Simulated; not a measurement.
# C6Sc2Al6, r2SCAN: a self-consistent calculation at fixed positions

Program: an electronic-structure code (development build), plane waves with its own PAW datasets. The cell is strained, with displaced atoms. It was generated, and needn't be a real material.

## Input

Lengths are in Å, energies in eV and positions fractional. Keys for the starting density, mixing and convergence are left out.

```yaml
crystal:
  lattice:
    - [3.282994, 0.071711, -0.000625]
    - [-1.579393, 2.913384, 0.074366]
    - [-0.003123, 0.427575, 17.228487]
  atoms:
    - { symbol: C, position: [0.299621, 0.67017, 0.251427] }
    - { symbol: C, position: [0.67714, 0.334458, 0.750046] }
    - { symbol: C, position: [0.338079, 0.680036, 0.592163] }
    - { symbol: C, position: [0.675366, 0.337424, 0.085838] }
    - { symbol: C, position: [0.325457, 0.64182, 0.908859] }
    - { symbol: C, position: [0.67242, 0.340072, 0.411115] }
    - { symbol: Sc, position: [0.001128, 0.002258, 0.001096] }
    - { symbol: Sc, position: [0.976518, 0.993321, 0.50021] }
    - { symbol: Al, position: [0.334692, 0.657117, 0.130881] }
    - { symbol: Al, position: [0.652917, 0.35027, 0.632254] }
    - { symbol: Al, position: [0.323431, 0.644267, 0.371972] }
    - { symbol: Al, position: [0.683806, 0.339578, 0.87283] }
    - { symbol: Al, position: [0.317011, 0.652325, 0.74707] }
    - { symbol: Al, position: [0.650894, 0.31824, 0.250718] }
kpoints:
  mp_grid: { grid: [6, 6, 1], shift: [0.0, 0.5, 0.0] }
magnetization:
  spin_polarized: false
scf:
  occupations: { method: gaussian, width: 0.0155 }
  lower_state_search: "off"
hamiltonian:
  pseudopotentials: { kind: paw }
  xc: r2scan
basis:
  ecutwfc: 500
```

## Result

- Free energy: -9039.5768 eV per cell, -645.6841 eV per atom (its zero depends on the PAW datasets)
- Energy extrapolated to zero smearing: -9039.5768 eV per cell
- Valence electrons: 64
- k-points at the start of the run: 18
- Spin: not polarised

Electrons near each atom are the smooth valence density's integral over a sphere (radii in Å: C 1.06, Sc 1.40, Al 1.40). The spheres may overlap, only waves up to 11 Å⁻¹ are summed, and the values aren't ionic charges.

| Atom | Electrons |
|---|---|
| C 1 | 4.16 |
| C 2 | 4.18 |
| C 3 | 3.90 |
| C 4 | 3.88 |
| C 5 | 3.91 |
| C 6 | 3.92 |
| Sc 7 | 9.66 |
| Sc 8 | 9.63 |
| Al 9 | 2.73 |
| Al 10 | 2.92 |
| Al 11 | 2.88 |
| Al 12 | 2.85 |
| Al 13 | 3.02 |
| Al 14 | 2.98 |

Long-wave Fourier components of the smooth valence density, as its integral over the cell times exp(-iG·r), in electrons:

| h k l | d, Å | Re | Im |
|---|---|---|---|
| 0 0 1 | 17.212 | -0.01 | 0.14 |
| 0 0 2 | 8.606 | 13.6 | -0.10 |
| 0 0 3 | 5.737 | 0.56 | -0.23 |
| 0 0 4 | 4.303 | 12.0 | -0.13 |
| 0 0 5 | 3.442 | -0.14 | -0.91 |
| 0 1 0 | 2.944 | 3.02 | 0.13 |
| 0 1 1 | 2.927 | -0.10 | -0.91 |
| 1 0 0 | 2.920 | 4.37 | 0.78 |
| 1 0 1 | 2.890 | -0.12 | -1.39 |
| 0 1 -1 | 2.878 | -0.60 | -0.45 |
| 0 0 6 | 2.869 | -2.93 | -0.43 |
| 1 0 -1 | 2.868 | 0.69 | -0.50 |
| 0 1 2 | 2.829 | 13.0 | -0.67 |
| 1 -1 0 | 2.815 | 3.36 | 0.49 |

This state isn't known to be the ground state.
